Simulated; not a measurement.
# Lu10Sn6, r2SCAN: a self-consistent calculation at fixed positions

Program: an electronic-structure code (development build), plane waves with its own PAW datasets. The cell is a known structure type with other elements put in, then strained and with its atoms displaced. It was generated, and needn't be a real material.

## Input

Lengths are in Å, energies in eV and positions fractional. Keys for the starting density, mixing and convergence are left out.

```yaml
crystal:
  lattice:
    - [8.733672, -0.053612, 0.135601]
    - [-4.413265, 7.503094, -0.040664]
    - [0.098335, 0.022723, 6.423932]
  atoms:
    - { symbol: Lu, position: [0.225446, 0.992781, 0.209462] }
    - { symbol: Lu, position: [0.26618, 0.245634, 0.762695] }
    - { symbol: Lu, position: [0.014587, 0.274078, 0.22462] }
    - { symbol: Lu, position: [0.727707, 0.98699, 0.737053] }
    - { symbol: Lu, position: [0.739995, 0.718271, 0.238422] }
    - { symbol: Lu, position: [0.009162, 0.752565, 0.737743] }
    - { symbol: Lu, position: [0.291996, 0.645272, 0.969275] }
    - { symbol: Lu, position: [0.659411, 0.31092, 0.522069] }
    - { symbol: Lu, position: [0.666561, 0.337598, 0.005341] }
    - { symbol: Lu, position: [0.330709, 0.649314, 0.519594] }
    - { symbol: Sn, position: [0.581399, 0.99372, 0.24471] }
    - { symbol: Sn, position: [0.627199, 0.631468, 0.735467] }
    - { symbol: Sn, position: [0.006211, 0.62848, 0.259831] }
    - { symbol: Sn, position: [0.367455, 0.993482, 0.737408] }
    - { symbol: Sn, position: [0.391204, 0.41039, 0.258835] }
    - { symbol: Sn, position: [0.040168, 0.417977, 0.745686] }
kpoints:
  mp_grid: { grid: [3, 3, 3], shift: [0.5, 0.5, 0.5] }
magnetization:
  spin_polarized: false
scf:
  occupations: { method: cold, width: 0.1004 }
  lower_state_search: "off"
hamiltonian:
  pseudopotentials: { kind: paw }
  xc: r2scan
basis:
  ecutwfc: 500
```

## Result

- Free energy: -183676.8219 eV per cell, -11479.8014 eV per atom (its zero depends on the PAW datasets)
- Energy extrapolated to zero smearing: -183676.8164 eV per cell
- Valence electrons: 334
- k-points at the start of the run: 14
- Spin: not polarised

Electrons near each atom are the smooth valence density's integral over a sphere (radii in Å: Lu 1.40, Sn 1.40). The spheres may overlap, only waves up to 11 Å⁻¹ are summed, and the values aren't ionic charges.

| Atom | Electrons |
|---|---|
| Lu 1 | 22.81 |
| Lu 2 | 22.82 |
| Lu 3 | 22.77 |
| Lu 4 | 22.76 |
| Lu 5 | 22.82 |
| Lu 6 | 22.87 |
| Lu 7 | 23.07 |
| Lu 8 | 22.87 |
| Lu 9 | 22.85 |
| Lu 10 | 23.04 |
| Sn 11 | 12.39 |
| Sn 12 | 12.52 |
| Sn 13 | 12.57 |
| Sn 14 | 12.59 |
| Sn 15 | 12.53 |
| Sn 16 | 12.66 |

Long-wave Fourier components of the smooth valence density, as the integral over the cell of the density times exp(-iG·r), in electrons:

| h k l | d, Å | Re | Im |
|---|---|---|---|
| 1 -1 0 | 7.580 | -16.1 | -6.32 |
| 1 0 0 | 7.498 | -11.9 | -12.2 |
| 0 1 0 | 7.476 | -23.2 | 5.07 |
| 0 0 1 | 6.421 | 5.68 | 10.3 |
| 1 -1 1 | 4.956 | -2.76 | -11.9 |
| 1 0 1 | 4.952 | 14.2 | -15.2 |
| 0 1 1 | 4.889 | -3.83 | -1.02 |
| 0 1 -1 | 4.853 | 5.34 | -8.82 |
| 1 -1 -1 | 4.845 | 5.60 | 0.71 |
| 1 0 -1 | 4.806 | 2.81 | -0.41 |
| 2 -1 0 | 4.365 | 12.2 | -0.02 |
| 1 -2 0 | 4.352 | 8.47 | -15.2 |
| 1 1 0 | 4.305 | 5.07 | 11.8 |
| 2 -2 0 | 3.790 | -49.5 | -12.2 |

This state isn't known to be the ground state.
